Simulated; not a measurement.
# Tl3Er3Mg3, a composed functional: a self-consistent calculation at fixed positions

Program: an electronic-structure code (development build), plane waves with its own PAW datasets. The cell is a known structure type with other elements put in, then strained and with its atoms displaced. It was generated, and needn't be a real material.

## Input

Lengths are in Å, energies in eV and positions fractional. Keys for the starting density, mixing and convergence are left out.

```yaml
crystal:
  lattice:
    - [3.741912, 6.557007, 0.001083]
    - [-3.84794, 6.618222, -0.005887]
    - [0.004271, -0.0017, 4.651802]
  atoms:
    - { symbol: Tl, position: [0.334161, 0.34577, 0.513942] }
    - { symbol: Tl, position: [0.666531, 0.665443, 0.48764] }
    - { symbol: Tl, position: [0.013608, 0.990642, 0.996832] }
    - { symbol: Er, position: [0.575498, 0.416703, 0.017931] }
    - { symbol: Er, position: [0.426274, 0.001378, 0.983284] }
    - { symbol: Er, position: [0.001022, 0.585031, 0.992482] }
    - { symbol: Mg, position: [0.249393, 0.749117, 0.488763] }
    - { symbol: Mg, position: [0.757998, 0.000321, 0.50271] }
    - { symbol: Mg, position: [0.001375, 0.240823, 0.503703] }
kpoints:
  mp_grid: { grid: [3, 3, 4], shift: [0.0, 0.0, 0.5] }
magnetization:
  spin_polarized: false
scf:
  occupations: { method: methfessel_paxton, width: 0.2335 }
  lower_state_search: "off"
hamiltonian:
  pseudopotentials: { kind: paw }
  xc:
    exchange: { pbe: { weight: 1.0, kappa: 0.991, mu: 0.2279 } }
    correlation: pbesol
basis:
  ecutwfc: 420
```

## Result

- Free energy: -76570.4718 eV per cell, -8507.8302 eV per atom (its zero depends on the PAW datasets)
- Energy extrapolated to zero smearing: -76570.3587 eV per cell
- Valence electrons: 135
- k-points at the start of the run: 18
- Spin: not polarised

Electrons near each atom are the smooth valence density's integral over a sphere (radii in Å: Tl 1.40, Er 1.40, Mg 1.40). The spheres may overlap, only waves up to 11 Å⁻¹ are summed, and the values aren't ionic charges.

| Atom | Electrons |
|---|---|
| Tl 1 | 11.52 |
| Tl 2 | 11.49 |
| Tl 3 | 11.49 |
| Er 4 | 19.96 |
| Er 5 | 19.96 |
| Er 6 | 19.96 |
| Mg 7 | 8.98 |
| Mg 8 | 8.93 |
| Mg 9 | 8.92 |

Long-wave Fourier components of the smooth valence density, as its integral over the cell times exp(-iG·r), in electrons:

| h k l | d, Å | Re | Im |
|---|---|---|---|
| 0 1 0 | 6.622 | -5.69 | 1.10 |
| 1 1 0 | 6.587 | -4.07 | 2.64 |
| 1 0 0 | 6.531 | -6.05 | -0.96 |
| 0 0 1 | 4.652 | 18.9 | 0.76 |
| 1 2 0 | 3.828 | -2.57 | -17.0 |
| 0 1 -1 | 3.810 | -3.00 | -2.67 |
| 0 1 1 | 3.803 | -1.78 | 3.18 |
| 1 1 -1 | 3.801 | -3.84 | 5.97 |
| 1 1 1 | 3.799 | -5.37 | -2.97 |
| 1 -1 0 | 3.795 | -1.16 | -14.8 |
| 1 0 1 | 3.791 | -1.63 | 0.55 |
| 1 0 -1 | 3.787 | -6.03 | -1.86 |
| 2 1 0 | 3.775 | -0.72 | 12.1 |
| 0 2 0 | 3.311 | 24.3 | -0.03 |

This state isn't known to be the ground state.
